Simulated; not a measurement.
# Cl7Br2Rb3, a composed functional: a self-consistent calculation at fixed positions

Program: an electronic-structure code (development build), plane waves with its own PAW datasets. The cell is a known structure type with other elements put in, at an estimated volume. It was generated, and needn't be a real material.

## Input

Lengths are in Å, energies in eV and positions fractional. Keys for the starting density, mixing and convergence are left out.

```yaml
crystal:
  lattice:
    - [0.0, 5.284357, 0.0]
    - [5.284357, 0.0, 0.0]
    - [2.642179, 2.642179, -13.676545]
  atoms:
    - { symbol: Cl, position: [0.0, 0.0, 0.0] }
    - { symbol: Br, position: [0.398, 0.398, 0.204] }
    - { symbol: Br, position: [0.602, 0.602, 0.796] }
    - { symbol: Cl, position: [0.594, 0.094, 0.812] }
    - { symbol: Cl, position: [0.094, 0.594, 0.812] }
    - { symbol: Cl, position: [0.406, 0.906, 0.188] }
    - { symbol: Cl, position: [0.906, 0.406, 0.188] }
    - { symbol: Cl, position: [0.303, 0.303, 0.394] }
    - { symbol: Cl, position: [0.697, 0.697, 0.606] }
    - { symbol: Rb, position: [0.5, 0.5, 0.0] }
    - { symbol: Rb, position: [0.18, 0.18, 0.64] }
    - { symbol: Rb, position: [0.82, 0.82, 0.36] }
kpoints:
  mp_grid: { grid: [4, 4, 2], shift: [0.0, 0.0, 0.0] }
magnetization:
  spin_polarized: false
scf:
  occupations: { method: fermi_dirac, width: 0.0182 }
  lower_state_search: "off"
hamiltonian:
  pseudopotentials: { kind: paw }
  xc:
    exchange: { pbe: { weight: 1.0, kappa: 0.934, mu: 0.2468 } }
    correlation: pbe
basis:
  ecutwfc: 420
```

## Result

- Free energy: -23066.7275 eV per cell, -1922.2273 eV per atom (its zero depends on the PAW datasets)
- Energy extrapolated to zero smearing: -23066.7118 eV per cell
- Valence electrons: 90
- k-points at the start of the run: 14
- Spin: not polarised

Electrons near each atom are the smooth valence density's integral over a sphere (radii in Å: Cl 1.28, Br 1.40, Rb 1.40). The spheres may overlap, only waves up to 11 Å⁻¹ are summed, and the values aren't ionic charges.

| Atom | Electrons |
|---|---|
| Cl 1 | 6.10 |
| Br 2 | 5.90 |
| Br 3 | 5.90 |
| Cl 4 | 6.09 |
| Cl 5 | 6.09 |
| Cl 6 | 6.09 |
| Cl 7 | 6.09 |
| Cl 8 | 6.17 |
| Cl 9 | 6.17 |
| Rb 10 | 7.53 |
| Rb 11 | 7.43 |
| Rb 12 | 7.43 |

Long-wave Fourier components of the smooth valence density, as its integral over the cell times exp(-iG·r), in electrons:

| h k l | d, Å | Re | Im |
|---|---|---|---|
| 0 0 1 | 13.677 | 7.94 | 0.00 |
| 0 0 2 | 6.838 | -13.2 | 0.00 |
| 0 1 0 | 5.188 | -6.90 | 0.00 |
| 0 1 1 | 5.188 | -6.90 | 0.00 |
| 1 0 0 | 5.188 | -6.90 | 0.00 |
| 1 0 1 | 5.188 | -6.90 | 0.00 |
| 0 1 2 | 4.572 | -0.51 | 0.00 |
| 0 1 -1 | 4.572 | -0.51 | 0.00 |
| 1 0 2 | 4.572 | -0.51 | 0.00 |
| 1 0 -1 | 4.572 | -0.51 | 0.00 |
| 0 0 3 | 4.559 | 0.47 | 0.00 |
| 0 1 3 | 3.801 | 6.24 | 0.00 |
| 0 1 -2 | 3.801 | 6.24 | 0.00 |
| 1 0 3 | 3.801 | 6.24 | 0.00 |

This state isn't known to be the ground state.
